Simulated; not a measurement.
# Si2Sn2Ca2O10, PBE: a self-consistent calculation at fixed positions

Program: an electronic-structure code (development build), plane waves with its own PAW datasets. The cell is strained, with displaced atoms. It was generated, and needn't be a real material.

## Input

Lengths are in Å, energies in eV and positions fractional. Keys for the starting density, mixing and convergence are left out.

```yaml
crystal:
  lattice:
    - [-7.147836, -0.010156, -0.075005]
    - [-1.294044, -4.503681, 3.139186]
    - [-1.281418, 4.443379, 3.057031]
  atoms:
    - { symbol: Si, position: [0.238472, 0.83141, 0.191312] }
    - { symbol: Si, position: [0.756555, 0.188946, 0.812523] }
    - { symbol: Sn, position: [0.503038, 0.489355, 0.493529] }
    - { symbol: Sn, position: [0.994617, 0.50071, 0.498559] }
    - { symbol: Ca, position: [0.750285, 0.834676, 0.170331] }
    - { symbol: Ca, position: [0.243854, 0.172951, 0.845367] }
    - { symbol: O, position: [0.248999, 0.419372, 0.587162] }
    - { symbol: O, position: [0.750121, 0.587406, 0.409366] }
    - { symbol: O, position: [0.093817, 0.111046, 0.23887] }
    - { symbol: O, position: [0.41189, 0.756294, 0.895696] }
    - { symbol: O, position: [0.912712, 0.887411, 0.762659] }
    - { symbol: O, position: [0.586009, 0.242509, 0.113447] }
    - { symbol: O, position: [0.64035, 0.174137, 0.596997] }
    - { symbol: O, position: [0.869099, 0.397863, 0.813973] }
    - { symbol: O, position: [0.373793, 0.813951, 0.397488] }
    - { symbol: O, position: [0.13793, 0.59486, 0.17211] }
kpoints:
  mp_grid: { grid: [3, 4, 4], shift: [0.0, 0.5, 0.5] }
magnetization:
  spin_polarized: false
scf:
  occupations: { method: fermi_dirac }
  lower_state_search: "off"
hamiltonian:
  pseudopotentials: { kind: paw }
  xc: pbe
basis:
  ecutwfc: 420
```

## Result

- Free energy: -22642.3683 eV per cell, -1415.1480 eV per atom (its zero depends on the PAW datasets)
- Energy extrapolated to zero smearing: -22642.3683 eV per cell
- Valence electrons: 116
- k-points at the start of the run: 24
- Spin: not polarised

Electrons near each atom are the smooth valence density's integral over a sphere (radii in Å: Si 1.40, Sn 1.40, Ca 1.40, O 0.95). The spheres may overlap, only waves up to 11 Å⁻¹ are summed, and the values aren't ionic charges.

| Atom | Electrons |
|---|---|
| Si 1 | 6.96 |
| Si 2 | 6.94 |
| Sn 3 | 12.81 |
| Sn 4 | 12.82 |
| Ca 5 | 8.52 |
| Ca 6 | 8.50 |
| O 7 | 5.82 |
| O 8 | 5.84 |
| O 9 | 5.88 |
| O 10 | 5.79 |
| O 11 | 5.78 |
| O 12 | 5.80 |
| O 13 | 5.88 |
| O 14 | 5.91 |
| O 15 | 5.83 |
| O 16 | 5.84 |

Long-wave Fourier components of the smooth valence density, as its integral over the cell times exp(-iG·r), in electrons:

| h k l | d, Å | Re | Im |
|---|---|---|---|
| 1 0 0 | 6.629 | 0.43 | 0.50 |
| 0 1 0 | 5.152 | -17.4 | -0.69 |
| 0 0 1 | 5.065 | -16.3 | -1.25 |
| 1 1 0 | 4.855 | -3.00 | 0.17 |
| 1 0 1 | 4.797 | 2.95 | -0.46 |
| 0 1 -1 | 4.473 | 11.9 | 0.24 |
| 1 -1 1 | 3.715 | -0.29 | -0.10 |
| 1 1 -1 | 3.700 | 0.42 | -0.56 |
| 1 -1 0 | 3.571 | -1.09 | 0.27 |
| 1 0 -1 | 3.535 | 1.88 | -3.07 |
| 1 1 1 | 3.337 | -0.58 | -0.10 |
| 2 0 0 | 3.315 | -0.71 | -0.27 |
| 2 1 0 | 3.284 | -29.4 | -0.67 |
| 2 0 1 | 3.272 | -28.8 | -0.55 |

This state isn't known to be the ground state.
